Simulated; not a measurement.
# I6Rb2Sn, a composed functional: a self-consistent calculation at fixed positions

Program: an electronic-structure code (development build), plane waves with its own PAW datasets. The cell is a crystal's, with a point defect. It was generated, and needn't be a real material.

## Input

Lengths are in Å, energies in eV and positions fractional. Keys for the starting density, mixing and convergence are left out.

```yaml
crystal:
  lattice:
    - [-0.051428, 5.712537, 5.761522]
    - [5.758244, -0.060356, 5.77045]
    - [5.823895, 5.787117, -0.126007]
  atoms:
    - { symbol: I, position: [0.999798, 0.01999, 0.976607] }
    - { symbol: Rb, position: [0.252091, 0.239545, 0.241646] }
    - { symbol: Rb, position: [0.745337, 0.747255, 0.754152] }
    - { symbol: I, position: [0.761005, 0.23365, 0.23974] }
    - { symbol: I, position: [0.238634, 0.747867, 0.243256] }
    - { symbol: I, position: [0.252208, 0.746338, 0.742415] }
    - { symbol: Sn, position: [0.737865, 0.243045, 0.77177] }
    - { symbol: I, position: [0.25784, 0.225991, 0.743772] }
    - { symbol: I, position: [0.751842, 0.750824, 0.248873] }
kpoints:
  mp_grid: { grid: [3, 3, 3], shift: [0.5, 0.0, 0.0] }
magnetization:
  spin_polarized: false
scf:
  occupations: { method: fermi_dirac }
  lower_state_search: "off"
hamiltonian:
  pseudopotentials: { kind: paw }
  xc: { exchange: r2scan, correlation: pbesol }
basis:
  ecutwfc: 500
```

## Result

- Free energy: -57845.9685 eV per cell, -6427.3298 eV per atom (its zero depends on the PAW datasets)
- Energy extrapolated to zero smearing: -57845.8935 eV per cell
- Valence electrons: 134
- k-points at the start of the run: 14
- Spin: not polarised

Electrons near each atom are the smooth valence density's integral over a sphere (radii in Å: I 1.40, Rb 1.40, Sn 1.40). The spheres may overlap, only waves up to 11 Å⁻¹ are summed, and the values aren't ionic charges.

| Atom | Electrons |
|---|---|
| I 1 | 15.11 |
| Rb 2 | 7.44 |
| Rb 3 | 7.44 |
| I 4 | 15.09 |
| I 5 | 15.16 |
| I 6 | 15.07 |
| Sn 7 | 12.08 |
| I 8 | 15.11 |
| I 9 | 15.07 |

Long-wave Fourier components of the smooth valence density, as the integral over the cell of the density times exp(-iG·r), in electrons:

| h k l | d, Å | Re | Im |
|---|---|---|---|
| 0 0 1 | 6.809 | 17.4 | -1.02 |
| 0 1 0 | 6.708 | 19.0 | 1.63 |
| 1 0 0 | 6.694 | 14.9 | -3.03 |
| 1 1 1 | 6.615 | 19.2 | -2.33 |
| 1 1 0 | 5.827 | 26.7 | -0.42 |
| 0 1 1 | 5.816 | 26.8 | -1.40 |
| 1 0 1 | 5.779 | 32.2 | 1.09 |
| 1 0 -1 | 4.158 | -4.24 | 4.48 |
| 0 1 -1 | 4.152 | 0.54 | -5.62 |
| 1 1 2 | 4.104 | 0.84 | 1.25 |
| 1 -1 0 | 4.095 | 0.58 | 0.21 |
| 1 2 1 | 4.076 | -3.49 | -4.98 |
| 2 1 1 | 4.056 | 1.02 | -1.94 |
| 1 1 -1 | 3.554 | 11.4 | -0.52 |

This state isn't known to be the ground state.
